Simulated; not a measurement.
# Cl2OCu4, BLYP: a self-consistent calculation at fixed positions

Program: an electronic-structure code (development build), plane waves with its own PAW datasets. The cell is a known structure type with other elements put in, then strained and with its atoms displaced. It was generated, and needn't be a real material.

## Input

Lengths are in Å, energies in eV and positions fractional. Keys for the starting density, mixing and convergence are left out.

```yaml
crystal:
  lattice:
    - [-0.00053, 4.304147, -0.004919]
    - [4.340127, -0.00053, -0.022116]
    - [2.204837, 2.159602, -6.863275]
  atoms:
    - { symbol: Cl, position: [0.364295, 0.383467, 0.294795] }
    - { symbol: Cl, position: [0.611501, 0.626451, 0.712844] }
    - { symbol: O, position: [0.016021, 0.011371, 0.988863] }
    - { symbol: Cu, position: [0.161335, 0.165487, 0.682654] }
    - { symbol: Cu, position: [0.862538, 0.864972, 0.294162] }
    - { symbol: Cu, position: [0.491661, 0.953428, 0.019612] }
    - { symbol: Cu, position: [0.993241, 0.515121, 0.011735] }
kpoints:
  mp_grid: { grid: [5, 4, 3], shift: [0.5, 0.5, 0.5] }
magnetization:
  spin_polarized: false
scf:
  occupations: { method: fermi_dirac, width: 0.0157 }
  lower_state_search: "off"
hamiltonian:
  pseudopotentials: { kind: paw }
  xc: blyp
basis:
  ecutwfc: 420
```

## Result

- Free energy: -29273.7271 eV per cell, -4181.9610 eV per atom (its zero depends on the PAW datasets)
- Energy extrapolated to zero smearing: -29273.7260 eV per cell
- Valence electrons: 96
- k-points at the start of the run: 30
- Spin: not polarised

Electrons near each atom are the smooth valence density's integral over a sphere (radii in Å: Cl 1.28, O 0.95, Cu 1.40). The spheres may overlap, only waves up to 11 Å⁻¹ are summed, and the values aren't ionic charges.

| Atom | Electrons |
|---|---|
| Cl 1 | 6.14 |
| Cl 2 | 6.12 |
| O 3 | 5.61 |
| Cu 4 | 18.05 |
| Cu 5 | 18.02 |
| Cu 6 | 18.20 |
| Cu 7 | 18.17 |

Long-wave Fourier components of the smooth valence density, as its integral over the cell times exp(-iG·r), in electrons:

| h k l | d, Å | Re | Im |
|---|---|---|---|
| 0 0 1 | 6.849 | 25.9 | -3.90 |
| 0 1 1 | 4.149 | 18.6 | 5.32 |
| 0 1 0 | 4.125 | 16.5 | 4.28 |
| 1 0 1 | 4.109 | 18.4 | 0.19 |
| 1 0 0 | 4.104 | 17.3 | -2.64 |
| 0 0 2 | 3.425 | 4.30 | -8.47 |
| 0 1 2 | 3.162 | -16.6 | 2.55 |
| 1 0 2 | 3.136 | -16.9 | -0.36 |
| 0 1 -1 | 3.130 | -18.6 | 10.4 |
| 1 0 -1 | 3.128 | -17.2 | 3.21 |
| 1 -1 0 | 3.057 | 12.1 | 2.72 |
| 1 1 1 | 3.056 | 11.6 | -4.57 |
| 1 1 2 | 2.800 | -37.6 | 1.59 |
| 1 -1 -1 | 2.797 | -34.8 | -1.49 |

This state isn't known to be the ground state.
